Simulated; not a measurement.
# NBiBe3, r2SCAN: a self-consistent calculation at fixed positions

Program: an electronic-structure code (development build), plane waves with its own PAW datasets. The cell is a known structure type with other elements put in, then strained and with its atoms displaced. It was generated, and needn't be a real material.

## Input

Lengths are in Å, energies in eV and positions fractional. Keys for the starting density, mixing and convergence are left out.

```yaml
crystal:
  lattice:
    - [4.056173, -0.000421, 0.003537]
    - [-0.000421, 4.056022, -0.002209]
    - [0.003537, -0.002209, 4.043577]
  atoms:
    - { symbol: "N", position: [0.530403, 0.549762, 0.462464] }
    - { symbol: Bi, position: [0.963443, 0.998789, 0.963641] }
    - { symbol: Be, position: [0.994796, 0.543147, 0.554139] }
    - { symbol: Be, position: [0.491251, 0.999754, 0.503298] }
    - { symbol: Be, position: [0.488819, 0.487209, 0.982783] }
kpoints:
  mp_grid: { grid: [5, 5, 5], shift: [0.0, 0.0, 0.0] }
magnetization:
  spin_polarized: false
scf:
  occupations: { method: methfessel_paxton, width: 0.0117 }
  lower_state_search: "off"
hamiltonian:
  pseudopotentials: { kind: paw }
  xc: r2scan
basis:
  ecutwfc: 500
```

## Result

- Free energy: -13073.7526 eV per cell, -2614.7505 eV per atom (its zero depends on the PAW datasets)
- Energy extrapolated to zero smearing: -13073.7526 eV per cell
- Valence electrons: 26
- k-points at the start of the run: 63
- Spin: not polarised

Electrons near each atom are the smooth valence density's integral over a sphere (radii in Å: N 1.02, Bi 1.40, Be 1.31). The spheres may overlap, only waves up to 11 Å⁻¹ are summed, and the values aren't ionic charges.

| Atom | Electrons |
|---|---|
| N 1 | 4.82 |
| Bi 2 | 13.16 |
| Be 3 | 1.75 |
| Be 4 | 1.75 |
| Be 5 | 1.63 |

Long-wave Fourier components of the smooth valence density, as its integral over the cell times exp(-iG·r), in electrons:

| h k l | d, Å | Re | Im |
|---|---|---|---|
| 1 0 0 | 4.056 | 5.16 | 3.07 |
| 0 1 0 | 4.056 | 5.58 | 1.53 |
| 0 0 1 | 4.044 | 5.20 | 1.86 |
| 1 -1 0 | 2.868 | 10.3 | 1.89 |
| 1 1 0 | 2.868 | 9.89 | 0.28 |
| 1 0 1 | 2.866 | 9.76 | 3.58 |
| 0 1 -1 | 2.865 | 9.83 | -3.41 |
| 0 1 1 | 2.862 | 10.2 | 1.11 |
| 1 0 -1 | 2.861 | 10.2 | -1.55 |
| 1 -1 1 | 2.342 | 3.01 | 1.44 |
| 1 1 1 | 2.340 | 2.78 | 3.21 |
| 1 1 -1 | 2.339 | 4.13 | 2.07 |
| 1 -1 -1 | 2.337 | 3.32 | 0.42 |
| 2 0 0 | 2.028 | 5.90 | 1.19 |

This state isn't known to be the ground state.
